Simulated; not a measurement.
# Rh3F9, RPBE: a self-consistent calculation at fixed positions

Program: an electronic-structure code (development build), plane waves with its own PAW datasets. The cell matches entry 1010417 of the Crystallography Open Database, at 1.026 times its volume per atom.

## Input

Lengths are in Å, energies in eV and positions fractional. Keys for the starting density, mixing and convergence are left out.

```yaml
crystal:
  lattice:
    - [4.92231685, 0.0, 0.0]
    - [-2.46115842, 4.26284743, 0.0]
    - [0.0, 0.0, 6.86905281]
  atoms:
    - { symbol: Rh, position: [0.0, 0.0, 0.0] }
    - { symbol: Rh, position: [0.3333, 0.6667, 0.667] }
    - { symbol: Rh, position: [0.6667, 0.3333, 0.333] }
    - { symbol: F, position: [0.667, 0.667, 0.5] }
    - { symbol: F, position: [0.333, 0.0, 0.5] }
    - { symbol: F, position: [0.0, 0.333, 0.5] }
    - { symbol: F, position: [0.167, 0.833, 0.167] }
    - { symbol: F, position: [0.167, 0.334, 0.167] }
    - { symbol: F, position: [0.666, 0.833, 0.167] }
    - { symbol: F, position: [0.833, 0.167, 0.833] }
    - { symbol: F, position: [0.334, 0.167, 0.833] }
    - { symbol: F, position: [0.833, 0.666, 0.833] }
kpoints:
  mp_grid: { grid: [4, 4, 3], shift: [0.0, 0.0, 0.0] }
magnetization:
  spin_polarized: false
scf:
  occupations: { method: fermi_dirac }
  lower_state_search: "off"
hamiltonian:
  pseudopotentials: { kind: paw }
  xc: rpbe
basis:
  ecutwfc: 420
```

## Result

- Free energy: -26511.9417 eV per cell, -2209.3285 eV per atom (its zero depends on the PAW datasets)
- Energy extrapolated to zero smearing: -26511.7969 eV per cell
- Valence electrons: 114
- k-points at the start of the run: 17
- Spin: not polarised

Electrons near each atom are the smooth valence density's integral over a sphere (radii in Å: Rh 1.40, F 0.96). The spheres may overlap, only waves up to 11 Å⁻¹ are summed, and the values aren't ionic charges.

| Atom | Electrons |
|---|---|
| Rh 1 | 18.09 |
| Rh 2 | 15.89 |
| Rh 3 | 15.89 |
| F 4 | 6.68 |
| F 5 | 6.68 |
| F 6 | 6.68 |
| F 7 | 6.74 |
| F 8 | 6.74 |
| F 9 | 6.74 |
| F 10 | 6.74 |
| F 11 | 6.74 |
| F 12 | 6.74 |

Long-wave Fourier components of the smooth valence density, as the integral over the cell of the density times exp(-iG·r), in electrons:

| h k l | d, Å | Re | Im |
|---|---|---|---|
| 0 0 1 | 6.869 | -0.04 | 0.00 |
| 1 -1 0 | 4.263 | 6.06 | 0.00 |
| 1 0 0 | 4.263 | 6.07 | 0.00 |
| 0 1 0 | 4.263 | 6.07 | 0.00 |
| 1 -1 1 | 3.622 | 11.7 | 0.00 |
| 1 -1 -1 | 3.622 | 29.8 | 0.00 |
| 1 0 1 | 3.622 | 29.8 | 0.00 |
| 1 0 -1 | 3.622 | 11.7 | 0.00 |
| 0 1 1 | 3.622 | 11.7 | 0.00 |
| 0 1 -1 | 3.622 | 29.8 | 0.00 |
| 0 0 2 | 3.434 | -0.29 | 0.00 |
| 1 -1 2 | 2.675 | 33.8 | 0.00 |
| 1 -1 -2 | 2.675 | -10.3 | 0.00 |
| 0 1 2 | 2.675 | 33.8 | 0.00 |

This state isn't known to be the ground state.
